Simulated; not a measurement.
# Tl4Pd2Sr2, RPBE +U: a self-consistent calculation at fixed positions

Program: an electronic-structure code (development build), plane waves with its own PAW datasets. The cell is disordered. It was generated, and needn't be a real material.

## Input

Lengths are in Å, energies in eV and positions fractional. Keys for the starting density, mixing and convergence are left out.

```yaml
crystal:
  lattice:
    - [5.827035, -0.618552, 0.704098]
    - [0.616606, 5.793938, 1.024958]
    - [0.642936, -0.181998, 6.273454]
  atoms:
    - { symbol: Tl, position: [0.303423, 0.963836, 0.976862] }
    - { symbol: Tl, position: [0.712003, 0.341776, 0.53002] }
    - { symbol: Tl, position: [0.483089, 0.332358, 0.140466] }
    - { symbol: Tl, position: [0.141197, 0.027934, 0.430886] }
    - { symbol: Pd, position: [0.905481, 0.581581, 0.030112] }
    - { symbol: Pd, position: [0.866962, 0.113673, 0.898082] }
    - { symbol: Sr, position: [0.196191, 0.500096, 0.579316] }
    - { symbol: Sr, position: [0.65876, 0.871099, 0.377961] }
kpoints:
  mp_grid: { grid: [3, 3, 3], shift: [0.0, 0.0, 0.0] }
magnetization:
  spin_polarized: false
scf:
  occupations: { method: fermi_dirac }
  lower_state_search: "off"
hamiltonian:
  pseudopotentials: { kind: paw }
  xc: rpbe
  hubbard:
    projectors: all-electron-ortho-atomic
    sites: [{ species: Pd, l: d, u_eff: 1.7 }]
basis:
  ecutwfc: 420
```

## Result

- Free energy: -66897.8647 eV per cell, -8362.2331 eV per atom (its zero depends on the PAW datasets)
- Energy extrapolated to zero smearing: -66897.7959 eV per cell
- Valence electrons: 108
- k-points at the start of the run: 14
- Spin: not polarised

Electrons near each atom are the smooth valence density's integral over a sphere (radii in Å: Tl 1.40, Pd 1.40, Sr 1.40). The spheres may overlap, only waves up to 11 Å⁻¹ are summed, and the values aren't ionic charges.

| Atom | Electrons |
|---|---|
| Tl 1 | 11.30 |
| Tl 2 | 11.43 |
| Tl 3 | 11.42 |
| Tl 4 | 11.48 |
| Pd 5 | 17.13 |
| Pd 6 | 17.22 |
| Sr 7 | 8.14 |
| Sr 8 | 8.15 |

Eigenvalues of the Hubbard occupation matrices (for one spin):

- Pd 5 4d: 0.94 0.96 0.97 0.98 0.98
- Pd 6 4d: 0.93 0.95 0.97 0.97 0.97

Long-wave Fourier components of the smooth valence density, as its integral over the cell times exp(-iG·r), in electrons:

| h k l | d, Å | Re | Im |
|---|---|---|---|
| 0 0 1 | 6.078 | 13.3 | -4.51 |
| 0 1 0 | 5.844 | 5.63 | -14.9 |
| 1 0 0 | 5.754 | 12.4 | 10.8 |
| 1 0 1 | 4.735 | 5.81 | 17.9 |
| 0 1 1 | 4.580 | 6.25 | 4.98 |
| 1 -1 0 | 4.129 | -5.57 | -14.1 |
| 1 1 0 | 4.072 | 7.27 | -4.00 |
| 0 1 -1 | 3.922 | -2.95 | -0.82 |
| 1 1 1 | 3.891 | -5.60 | 11.6 |
| 1 0 -1 | 3.781 | 10.5 | -3.67 |
| 1 -1 1 | 3.498 | -20.1 | -17.8 |
| 1 -1 -1 | 3.338 | 7.34 | -1.18 |
| 0 0 2 | 3.039 | 33.5 | 5.67 |
| 1 1 -1 | 3.033 | -7.43 | -8.54 |

This state isn't known to be the ground state.
